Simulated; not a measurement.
# Cu2Rb4, r2SCAN: a self-consistent calculation at fixed positions

Program: an electronic-structure code (development build), plane waves with its own PAW datasets. The cell is a known structure type with other elements put in, at an estimated volume. It was generated, and needn't be a real material.

## Input

Lengths are in Å, energies in eV and positions fractional. Keys for the starting density, mixing and convergence are left out.

```yaml
crystal:
  lattice:
    - [4.165107, 0.0, 0.0]
    - [0.0, 4.165107, 0.0]
    - [0.0, 0.0, 11.771039]
  atoms:
    - { symbol: Cu, position: [0.25, 0.75, 0.25] }
    - { symbol: Cu, position: [0.75, 0.25, 0.75] }
    - { symbol: Rb, position: [0.25, 0.25, 0.3912] }
    - { symbol: Rb, position: [0.25, 0.25, 0.8912] }
    - { symbol: Rb, position: [0.75, 0.75, 0.6088] }
    - { symbol: Rb, position: [0.75, 0.75, 0.1088] }
kpoints:
  mp_grid: { grid: [4, 4, 2], shift: [0.5, 0.5, 0.5] }
magnetization:
  spin_polarized: false
scf:
  occupations: { method: fermi_dirac, width: 0.0789 }
  lower_state_search: "off"
hamiltonian:
  pseudopotentials: { kind: paw }
  xc: r2scan
basis:
  ecutwfc: 500
```

## Result

- Free energy: -26367.5504 eV per cell, -4394.5917 eV per atom (its zero depends on the PAW datasets)
- Energy extrapolated to zero smearing: -26367.5064 eV per cell
- Valence electrons: 74
- k-points at the start of the run: 3
- Spin: not polarised

Electrons near each atom are the smooth valence density's integral over a sphere (radii in Å: Cu 1.40, Rb 1.40). The spheres may overlap, only waves up to 11 Å⁻¹ are summed, and the values aren't ionic charges.

| Atom | Electrons |
|---|---|
| Cu 1 | 18.51 |
| Cu 2 | 18.51 |
| Rb 3 | 7.59 |
| Rb 4 | 7.59 |
| Rb 5 | 7.59 |
| Rb 6 | 7.59 |

Long-wave Fourier components of the smooth valence density, as its integral over the cell times exp(-iG·r), in electrons:

| h k l | d, Å | Re | Im |
|---|---|---|---|
| 0 0 2 | 5.886 | -29.9 | 0.00 |
| 0 1 1 | 3.926 | 32.6 | 0.00 |
| 0 1 -1 | 3.926 | -32.6 | 0.00 |
| 1 0 1 | 3.926 | -32.6 | 0.00 |
| 1 0 -1 | 3.926 | 32.6 | 0.00 |
| 0 1 2 | 3.400 | 18.6 | 0.00 |
| 0 1 -2 | 3.400 | -18.6 | 0.00 |
| 1 0 2 | 3.400 | 18.6 | 0.00 |
| 1 0 -2 | 3.400 | -18.6 | 0.00 |
| 1 1 0 | 2.945 | 12.7 | 0.00 |
| 1 -1 0 | 2.945 | -12.7 | 0.00 |
| 0 0 4 | 2.943 | 14.1 | 0.00 |
| 0 1 3 | 2.856 | -28.5 | 0.00 |
| 0 1 -3 | 2.856 | 28.5 | 0.00 |

This state isn't known to be the ground state.
